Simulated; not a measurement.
# NiErPd3, r2SCAN: a self-consistent calculation at fixed positions

Program: an electronic-structure code (development build), plane waves with its own PAW datasets. The cell is a known structure type with other elements put in, at an estimated volume. It was generated, and needn't be a real material.

## Input

Lengths are in Å, energies in eV and positions fractional. Keys for the starting density, mixing and convergence are left out.

```yaml
crystal:
  lattice:
    - [4.07150011, 0.0, 0.0]
    - [0.0, 4.07150011, 0.0]
    - [0.0, 0.0, 4.07150011]
  atoms:
    - { symbol: Ni, position: [0.5, 0.5, 0.5] }
    - { symbol: Er, position: [0.0, 0.0, 0.0] }
    - { symbol: Pd, position: [0.5, 0.5, 0.0] }
    - { symbol: Pd, position: [0.0, 0.5, 0.5] }
    - { symbol: Pd, position: [0.5, 0.0, 0.5] }
kpoints:
  mp_grid: { grid: [5, 5, 5], shift: [0.5, 0.5, 0.5] }
magnetization:
  spin_polarized: false
scf:
  occupations: { method: fermi_dirac, width: 0.0678 }
  lower_state_search: standard
hamiltonian:
  pseudopotentials: { kind: paw }
  xc: r2scan
basis:
  ecutwfc: 500
```

## Result

- Free energy: -38893.8670 eV per cell, -7778.7734 eV per atom (its zero depends on the PAW datasets)
- Energy extrapolated to zero smearing: -38893.7432 eV per cell
- Valence electrons: 94
- k-points at the start of the run: 63 (the crystal's symmetry wasn't imposed)
- Spin: not polarised

Electrons near each atom are the smooth valence density's integral over a sphere (radii in Å: Ni 1.38, Er 1.40, Pd 1.40). The spheres may overlap, only waves up to 11 Å⁻¹ are summed, and the values aren't ionic charges.

| Atom | Electrons |
|---|---|
| Ni 1 | 21.05 |
| Er 2 | 20.27 |
| Pd 3 | 18.23 |
| Pd 4 | 18.23 |
| Pd 5 | 18.23 |

Long-wave Fourier components of the smooth valence density, as its integral over the cell times exp(-iG·r), in electrons:

| h k l | d, Å | Re | Im |
|---|---|---|---|
| 0 0 1 | 4.072 | -12.3 | 0.00 |
| 0 1 0 | 4.072 | -12.3 | 0.00 |
| 1 0 0 | 4.072 | -12.3 | 0.00 |
| 0 1 1 | 2.879 | 16.3 | 0.00 |
| 0 1 -1 | 2.879 | 16.3 | 0.00 |
| 1 0 1 | 2.879 | 16.3 | 0.00 |
| 1 0 -1 | 2.879 | 16.3 | 0.00 |
| 1 1 0 | 2.879 | 16.3 | 0.00 |
| 1 -1 0 | 2.879 | 16.3 | 0.00 |
| 1 1 1 | 2.351 | 27.8 | 0.00 |
| 1 1 -1 | 2.351 | 27.8 | 0.00 |
| 1 -1 1 | 2.351 | 27.8 | 0.00 |
| 1 -1 -1 | 2.351 | 27.8 | 0.00 |
| 0 0 2 | 2.036 | 44.0 | 0.00 |

This state isn't known to be the ground state.
